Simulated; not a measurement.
# S6Tl4Sn2Ti, a composed functional: a self-consistent calculation at fixed positions

Program: an electronic-structure code (development build), plane waves with its own PAW datasets. The cell is a crystal's, with a point defect. It was generated, and needn't be a real material.

## Input

Lengths are in Å, energies in eV and positions fractional. Keys for the starting density, mixing and convergence are left out.

```yaml
crystal:
  lattice:
    - [-0.001525, 3.666648, -0.074656]
    - [11.374044, -1.837905, -0.043811]
    - [0.565341, 0.143164, -7.332544]
  atoms:
    - { symbol: S, position: [0.082712, 0.167678, 0.975128] }
    - { symbol: S, position: [0.919727, 0.813225, 0.012231] }
    - { symbol: Tl, position: [0.485239, 0.009836, 0.751355] }
    - { symbol: Tl, position: [0.48479, 0.985176, 0.245588] }
    - { symbol: Tl, position: [0.376619, 0.676578, 0.78922] }
    - { symbol: Tl, position: [0.626722, 0.317984, 0.210179] }
    - { symbol: Sn, position: [0.129455, 0.29948, 0.718468] }
    - { symbol: Sn, position: [0.861515, 0.700895, 0.288563] }
    - { symbol: S, position: [0.074077, 0.181291, 0.477472] }
    - { symbol: S, position: [0.91613, 0.823313, 0.53756] }
    - { symbol: S, position: [0.694545, 0.42904, 0.713515] }
    - { symbol: S, position: [0.287006, 0.579914, 0.292406] }
    - { symbol: Ti, position: [0.267489, 0.481478, 0.023938] }
kpoints:
  mp_grid: { grid: [5, 2, 3], shift: [0.0, 0.0, 0.0] }
magnetization:
  spin_polarized: false
scf:
  occupations: { method: gaussian, width: 0.0589 }
  lower_state_search: "off"
hamiltonian:
  pseudopotentials: { kind: paw }
  xc: { exchange: b88, correlation: pbe }
basis:
  ecutwfc: 420
```

## Result

- Free energy: -65975.0841 eV per cell, -5075.0065 eV per atom (its zero depends on the PAW datasets)
- Energy extrapolated to zero smearing: -65975.0803 eV per cell
- Valence electrons: 128
- k-points at the start of the run: 16
- Spin: not polarised

Electrons near each atom are the smooth valence density's integral over a sphere (radii in Å: S 1.32, Tl 1.40, Sn 1.40, Ti 1.40). The spheres may overlap, only waves up to 11 Å⁻¹ are summed, and the values aren't ionic charges.

| Atom | Electrons |
|---|---|
| S 1 | 5.34 |
| S 2 | 5.35 |
| Tl 3 | 11.18 |
| Tl 4 | 11.17 |
| Tl 5 | 11.27 |
| Tl 6 | 11.26 |
| Sn 7 | 12.67 |
| Sn 8 | 12.68 |
| S 9 | 5.32 |
| S 10 | 5.28 |
| S 11 | 5.45 |
| S 12 | 5.64 |
| Ti 13 | 10.83 |

Long-wave Fourier components of the smooth valence density, as its integral over the cell times exp(-iG·r), in electrons:

| h k l | d, Å | Re | Im |
|---|---|---|---|
| 0 1 0 | 11.333 | -5.68 | -0.59 |
| 0 0 1 | 7.324 | 8.92 | -0.55 |
| 0 1 1 | 6.401 | -0.07 | 0.13 |
| 0 1 -1 | 5.928 | -16.3 | -2.89 |
| 0 2 0 | 5.667 | -7.77 | 1.72 |
| 0 2 1 | 4.676 | 7.88 | 1.06 |
| 0 2 -1 | 4.310 | 10.0 | 2.52 |
| 0 3 0 | 3.778 | 25.2 | -2.14 |
| 0 0 2 | 3.662 | -32.7 | -2.09 |
| 1 -1 0 | 3.620 | -0.53 | 7.01 |
| 1 0 0 | 3.615 | -6.35 | -9.29 |
| 0 1 2 | 3.574 | -14.3 | 1.03 |
| 0 3 1 | 3.479 | -3.77 | -3.21 |
| 0 1 -2 | 3.402 | 10.1 | -2.43 |

This state isn't known to be the ground state.
